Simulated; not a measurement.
# Na2N4P2, PBE: a self-consistent calculation at fixed positions

Program: an electronic-structure code (development build), plane waves with its own PAW datasets. The cell is strained, with displaced atoms. It was generated, and needn't be a real material.

## Input

Lengths are in Å, energies in eV and positions fractional. Keys for the starting density, mixing and convergence are left out.

```yaml
crystal:
  lattice:
    - [-2.509554, 2.501129, 3.527379]
    - [2.489306, -2.500309, 3.512363]
    - [2.515379, 2.506134, -3.526794]
  atoms:
    - { symbol: Na, position: [0.504539, 0.491956, 0.996508] }
    - { symbol: Na, position: [0.250787, 0.750233, 0.517603] }
    - { symbol: "N", position: [0.373659, 0.258325, 0.386898] }
    - { symbol: "N", position: [0.755369, 0.117535, 0.11681] }
    - { symbol: "N", position: [0.88415, 0.99681, 0.621608] }
    - { symbol: "N", position: [0.01217, 0.627952, 0.881221] }
    - { symbol: P, position: [0.999516, 0.013086, 0.003208] }
    - { symbol: P, position: [0.751482, 0.245945, 0.494761] }
kpoints:
  mp_grid: { grid: [5, 5, 5], shift: [0.5, 0.0, 0.5] }
magnetization:
  spin_polarized: false
scf:
  occupations: { method: gaussian, width: 0.025 }
  lower_state_search: "off"
hamiltonian:
  pseudopotentials: { kind: paw }
  xc: pbe
basis:
  ecutwfc: 420
```

## Result

- Free energy: -6024.8602 eV per cell, -753.1075 eV per atom (its zero depends on the PAW datasets)
- Energy extrapolated to zero smearing: -6024.8602 eV per cell
- Valence electrons: 48
- k-points at the start of the run: 63
- Spin: not polarised

Electrons near each atom are the smooth valence density's integral over a sphere (radii in Å: Na 1.40, N 1.02, P 1.39). The spheres may overlap, only waves up to 11 Å⁻¹ are summed, and the values aren't ionic charges.

| Atom | Electrons |
|---|---|
| Na 1 | 8.47 |
| Na 2 | 8.48 |
| N 3 | 5.26 |
| N 4 | 5.37 |
| N 5 | 5.30 |
| N 6 | 5.21 |
| P 7 | 7.60 |
| P 8 | 7.16 |

Long-wave Fourier components of the smooth valence density, as the integral over the cell of the density times exp(-iG·r), in electrons:

| h k l | d, Å | Re | Im |
|---|---|---|---|
| 1 0 -1 | 4.090 | -1.70 | 1.54 |
| 1 0 0 | 4.081 | -0.32 | -0.97 |
| 0 1 -1 | 4.080 | 0.01 | -0.92 |
| 0 1 0 | 4.068 | -0.63 | 0.39 |
| 0 0 1 | 3.544 | 0.04 | 1.04 |
| 1 -1 0 | 3.536 | 0.42 | 0.06 |
| 1 1 -1 | 3.520 | 0.30 | -0.81 |
| 1 -1 1 | 2.504 | 7.93 | -0.74 |
| 1 -1 -1 | 2.502 | 7.44 | 0.54 |
| 1 1 -2 | 2.502 | 14.1 | 10.1 |
| 2 0 -1 | 2.500 | 13.4 | -8.73 |
| 1 1 0 | 2.493 | 14.5 | 8.69 |
| 0 2 -1 | 2.489 | 14.1 | -7.42 |
| 1 0 -2 | 2.138 | -9.64 | -3.26 |

This state isn't known to be the ground state.
